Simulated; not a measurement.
# O4PrHg2I, PBE: a self-consistent calculation at fixed positions

Program: an electronic-structure code (development build), plane waves with its own PAW datasets. The cell is a known structure type with other elements put in, at an estimated volume. It was generated, and needn't be a real material.

## Input

Lengths are in Å, energies in eV and positions fractional. Keys for the starting density, mixing and convergence are left out.

```yaml
crystal:
  lattice:
    - [3.902356, 0.0, 0.0]
    - [0.0, 3.902356, 0.0]
    - [0.0, 0.0, 9.545983]
  atoms:
    - { symbol: O, position: [0.5, 0.0, 0.855] }
    - { symbol: O, position: [0.0, 0.5, 0.855] }
    - { symbol: O, position: [0.5, 0.0, 0.145] }
    - { symbol: O, position: [0.0, 0.5, 0.145] }
    - { symbol: Pr, position: [0.0, 0.0, 0.0], spin: 2.0 }
    - { symbol: Hg, position: [0.5, 0.5, 0.7403] }
    - { symbol: Hg, position: [0.5, 0.5, 0.2597] }
    - { symbol: I, position: [0.0, 0.0, 0.5] }
kpoints:
  mp_grid: { grid: [5, 5, 2], shift: [0.0, 0.0, 0.5] }
magnetization:
  spin_polarized: true
scf:
  occupations: { method: gaussian, width: 0.0305 }
hamiltonian:
  pseudopotentials: { kind: paw }
  xc: pbe
basis:
  ecutwfc: 420
```

## Result

- Free energy: -44342.5251 eV per cell, -5542.8156 eV per atom (its zero depends on the PAW datasets)
- Energy extrapolated to zero smearing: -44342.5237 eV per cell
- Valence electrons: 94
- k-points at the start of the run: 25 (the crystal's symmetry wasn't imposed)
- Spin: collinear
- Total spin moment of the cell: about 0.0 μB

Electrons near each atom are the smooth valence density's integral over a sphere (radii in Å: O 0.95, Pr 1.40, Hg 1.40, I 1.40). The spheres may overlap, only waves up to 11 Å⁻¹ are summed, and the values aren't ionic charges. The spin moments are the program's own, from other spheres that don't overlap.

| Atom | Electrons | Spin moment, μB |
|---|---|---|
| O 1 | 5.59 | -0.19 |
| O 2 | 5.59 | -0.19 |
| O 3 | 5.59 | -0.19 |
| O 4 | 5.59 | -0.19 |
| Pr 5 | 10.43 | 0.94 |
| Hg 6 | 18.51 | -0.04 |
| Hg 7 | 18.51 | -0.04 |
| I 8 | 15.00 | -0.16 |

Long-wave Fourier components of the smooth valence density, as its integral over the cell times exp(-iG·r), in electrons:

| h k l | d, Å | Re | Im |
|---|---|---|---|
| 0 0 1 | 9.546 | 7.76 | 0.00 |
| 0 0 2 | 4.773 | -15.3 | 0.00 |
| 0 1 0 | 3.902 | -9.85 | 0.00 |
| 1 0 0 | 3.902 | -9.86 | 0.00 |
| 0 1 1 | 3.612 | -2.89 | 0.00 |
| 0 1 -1 | 3.612 | -2.89 | 0.00 |
| 1 0 1 | 3.612 | -2.89 | 0.00 |
| 1 0 -1 | 3.612 | -2.89 | 0.00 |
| 0 0 3 | 3.182 | -16.8 | 0.00 |
| 0 1 2 | 3.021 | 40.7 | 0.00 |
| 0 1 -2 | 3.021 | 40.7 | 0.00 |
| 1 0 2 | 3.021 | 40.7 | 0.00 |
| 1 0 -2 | 3.021 | 40.7 | 0.00 |
| 1 1 0 | 2.759 | 20.5 | 0.00 |

This state isn't known to be the ground state. An open f shell has many self-consistent states, and a run often ends in a higher one.
